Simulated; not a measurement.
# Al2CdS4, a composed functional: a self-consistent calculation at fixed positions

Program: an electronic-structure code (development build), plane waves with its own PAW datasets. The cell is a known structure type with other elements put in, at an estimated volume. It was generated, and needn't be a real material.

## Input

Lengths are in Å, energies in eV and positions fractional. Keys for the starting density, mixing and convergence are left out.

```yaml
crystal:
  lattice:
    - [0.0, 5.531101, 0.0]
    - [5.531101, 0.0, 0.0]
    - [2.765551, 2.765551, -5.203576]
  atoms:
    - { symbol: Al, position: [0.75, 0.25, 0.5] }
    - { symbol: Cd, position: [0.0, 0.0, 0.0] }
    - { symbol: S, position: [0.403, 0.413, 0.724] }
    - { symbol: S, position: [0.587, 0.127, 0.276] }
    - { symbol: S, position: [0.873, 0.863, 0.724] }
    - { symbol: S, position: [0.137, 0.597, 0.276] }
    - { symbol: Al, position: [0.5, 0.5, 0.0] }
kpoints:
  mp_grid: { grid: [2, 2, 2], shift: [0, 0, 0] }
magnetization:
  spin_polarized: false
scf:
  occupations: { method: fermi_dirac }
hamiltonian:
  pseudopotentials: { kind: paw }
  xc:
    exchange: pbe
    correlation: pbe
    exx: { coeff: 0.155, omega: 0.156 }
basis:
  ecutwfc: 420
```

## Result

The hybrid ran on the mesh above. Its free energy and density were then corrected to a 4×4×4 mesh, by adding the change that a PBE run showed between the two meshes.

- Free energy: -12948.8963 eV per cell, -1849.8423 eV per atom (its zero depends on the PAW datasets)
- Valence electrons: 50
- k-points at the start of the run: 4
- Spin: not polarised

Electrons near each atom are the smooth valence density's integral over a sphere (radii in Å: Al 1.40, Cd 1.40, S 1.32). The spheres may overlap, only waves up to 11 Å⁻¹ are summed, and the values aren't ionic charges.

| Atom | Electrons |
|---|---|
| Al 1 | 2.29 |
| Cd 2 | 18.73 |
| S 3 | 5.42 |
| S 4 | 5.42 |
| S 5 | 5.42 |
| S 6 | 5.42 |
| Al 7 | 2.34 |

Long-wave Fourier components of the smooth valence density, as its integral over the cell times exp(-iG·r), in electrons:

| h k l | d, Å | Re | Im |
|---|---|---|---|
| 0 0 1 | 5.204 | 14.1 | 0.00 |
| 0 1 0 | 4.884 | 13.9 | -1.02 |
| 1 0 0 | 4.884 | 13.9 | 1.02 |
| 0 1 1 | 4.884 | 13.9 | 1.02 |
| 1 0 1 | 4.884 | 13.9 | -1.02 |
| 1 1 1 | 3.911 | 15.6 | 0.00 |
| 1 -1 0 | 3.911 | 15.6 | 0.00 |
| 1 1 0 | 3.126 | 14.8 | 11.1 |
| 1 1 2 | 3.126 | 14.8 | -11.1 |
| 1 -1 1 | 3.126 | 14.8 | 11.1 |
| 1 -1 -1 | 3.126 | 14.8 | -11.1 |
| 0 1 -1 | 2.939 | 14.0 | 0.42 |
| 1 0 -1 | 2.939 | 14.0 | -0.42 |
| 0 1 2 | 2.939 | 14.0 | -0.42 |

This state isn't known to be the ground state.
